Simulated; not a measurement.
# Mn2F4, HSE06: a self-consistent calculation at fixed positions

Program: an electronic-structure code (development build), plane waves with its own PAW datasets. The cell is strained, with displaced atoms. It was generated, and needn't be a real material.

## Input

Lengths are in Å, energies in eV and positions fractional. Keys for the starting density, mixing and convergence are left out.

```yaml
crystal:
  lattice:
    - [4.841301, -1.4e-05, -0.029025]
    - [-1.4e-05, 4.820341, 0.03043]
    - [-0.019716, 0.02067, 3.286676]
  atoms:
    - { symbol: Mn, position: [0.998233, 0.994459, 0.983115], spin: 4.5 }
    - { symbol: Mn, position: [0.494454, 0.510857, 0.495422], spin: 4.5 }
    - { symbol: F, position: [0.302068, 0.307127, 0.976302] }
    - { symbol: F, position: [0.20038, 0.802762, 0.481476] }
    - { symbol: F, position: [0.683868, 0.693991, 0.99841] }
    - { symbol: F, position: [0.811961, 0.206239, 0.525476] }
kpoints:
  mp_grid: { grid: [2, 2, 3], shift: [0, 0, 0] }
magnetization:
  spin_polarized: true
scf:
  occupations: { method: gaussian, width: 0.0491 }
  lower_state_search: full
hamiltonian:
  pseudopotentials: { kind: paw }
  xc: hse06
basis:
  ecutwfc: 420
```

## Result

The hybrid ran on the mesh above. Its free energy and density were then corrected to a 4×4×6 mesh, by adding the change that a PBE run showed between the two meshes.

- Free energy: -11034.4761 eV per cell, -1839.0793 eV per atom (its zero depends on the PAW datasets)
- Valence electrons: 58
- k-points at the start of the run: 8
- Spin: collinear
- Total spin moment of the cell: about 0.0 μB

Electrons near each atom are the smooth valence density's integral over a sphere (radii in Å: Mn 1.40, F 0.96). The spheres may overlap, only waves up to 11 Å⁻¹ are summed, and the values aren't ionic charges. The spin moments are the program's own, from other spheres that don't overlap.

| Atom | Electrons | Spin moment, μB |
|---|---|---|
| Mn 1 | 14.11 | -4.16 |
| Mn 2 | 14.23 | 4.15 |
| F 3 | 6.78 | 0.03 |
| F 4 | 6.80 | -0.02 |
| F 5 | 6.79 | 0.03 |
| F 6 | 6.78 | -0.03 |

Long-wave Fourier components of the smooth valence density, as its integral over the cell times exp(-iG·r), in electrons:

| h k l | d, Å | Re | Im |
|---|---|---|---|
| 1 0 0 | 4.841 | -0.25 | -0.68 |
| 0 1 0 | 4.820 | -0.64 | 1.16 |
| 1 1 0 | 3.416 | 24.9 | -1.00 |
| 1 -1 0 | 3.416 | 24.3 | 1.54 |
| 0 0 1 | 3.286 | -0.01 | 2.01 |
| 1 0 -1 | 2.734 | 12.8 | -0.67 |
| 0 1 1 | 2.731 | 14.8 | 0.85 |
| 1 0 1 | 2.704 | 11.4 | 1.67 |
| 0 1 -1 | 2.700 | 10.6 | -1.25 |
| 2 0 0 | 2.421 | 3.69 | 0.77 |
| 0 2 0 | 2.410 | 2.82 | -0.11 |
| 1 -1 -1 | 2.389 | 17.8 | -2.03 |
| 1 1 1 | 2.369 | -16.8 | 1.31 |
| 1 1 -1 | 2.368 | -16.1 | 0.70 |

This state isn't known to be the ground state.
